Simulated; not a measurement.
# Gd3S3I3, r2SCAN +U: a self-consistent calculation at fixed positions

Program: an electronic-structure code (development build), plane waves with its own PAW datasets. The cell is a slab in vacuum. It was generated, and needn't be a real material.

## Input

Lengths are in Å, energies in eV and positions fractional. Keys for the starting density, mixing and convergence are left out.

```yaml
crystal:
  lattice:
    - [10.814953, 0.0, 0.0]
    - [5.391518, -9.411542, 0.0]
    - [0.0, 0.0, 11.845288]
  atoms:
    - { symbol: Gd, position: [0.367291, 0.804447, 0.270829] }
    - { symbol: Gd, position: [0.819422, 0.349108, 0.261001] }
    - { symbol: Gd, position: [0.803459, 0.840102, 0.290802] }
    - { symbol: S, position: [0.161481, 0.177573, 0.251064] }
    - { symbol: S, position: [0.609974, 0.202774, 0.258165] }
    - { symbol: S, position: [0.194032, 0.627566, 0.260674] }
    - { symbol: I, position: [0.986508, 0.515267, 0.098913] }
    - { symbol: I, position: [0.500787, 0.979037, 0.087456] }
    - { symbol: I, position: [0.548992, 0.492895, 0.092222] }
kpoints:
  mp_grid: { grid: [2, 2, 1], shift: [0.0, 0.5, 0.0] }
magnetization:
  spin_polarized: false
scf:
  occupations: { method: fermi_dirac }
hamiltonian:
  pseudopotentials: { kind: paw }
  xc: r2scan
  hubbard:
    projectors: all-electron-ortho-atomic
    sites: [{ species: Gd, l: f, u_eff: 4.17 }]
basis:
  ecutwfc: 500
```

## Result

- Free energy: -53315.9350 eV per cell, -5923.9928 eV per atom (its zero depends on the PAW datasets)
- Energy extrapolated to zero smearing: -53315.6095 eV per cell
- Valence electrons: 123
- k-points at the start of the run: 2
- Spin: not polarised

Electrons near each atom are the smooth valence density's integral over a sphere (radii in Å: Gd 1.40, S 1.32, I 1.40). The spheres may overlap, only waves up to 11 Å⁻¹ are summed, and the values aren't ionic charges.

| Atom | Electrons |
|---|---|
| Gd 1 | 15.73 |
| Gd 2 | 15.74 |
| Gd 3 | 15.71 |
| S 4 | 4.96 |
| S 5 | 4.95 |
| S 6 | 4.94 |
| I 7 | 14.98 |
| I 8 | 15.00 |
| I 9 | 15.04 |

Eigenvalues of the Hubbard occupation matrices (for one spin):

- Gd 1 4f: 0.00 0.00 0.00 0.99 1.00 1.00 1.00
- Gd 2 4f: 0.00 0.00 0.00 0.98 0.99 0.99 1.00
- Gd 3 4f: 0.00 0.00 0.00 1.00 1.00 1.00 1.00

Long-wave Fourier components of the smooth valence density, as the integral over the cell of the density times exp(-iG·r), in electrons:

| h k l | d, Å | Re | Im |
|---|---|---|---|
| 0 0 1 | 11.845 | 33.3 | -94.9 |
| 0 1 0 | 9.412 | -11.2 | 12.1 |
| 1 0 0 | 9.384 | -13.5 | 17.7 |
| 1 1 0 | 9.370 | -9.23 | -16.2 |
| 0 1 1 | 7.369 | -4.42 | 3.34 |
| 0 1 -1 | 7.369 | -24.5 | -6.54 |
| 1 0 1 | 7.356 | 0.62 | 7.87 |
| 1 0 -1 | 7.356 | -27.5 | -2.98 |
| 1 1 1 | 7.349 | -25.9 | -4.59 |
| 1 1 -1 | 7.349 | 0.67 | -7.79 |
| 0 0 2 | 5.923 | -40.6 | -26.0 |
| 1 -1 0 | 5.431 | -32.1 | 0.40 |
| 1 2 0 | 5.423 | -32.7 | -1.30 |
| 2 1 0 | 5.407 | -29.6 | 5.53 |

This state isn't known to be the ground state. Spin polarisation was switched off, and a magnetic state may lie much lower.
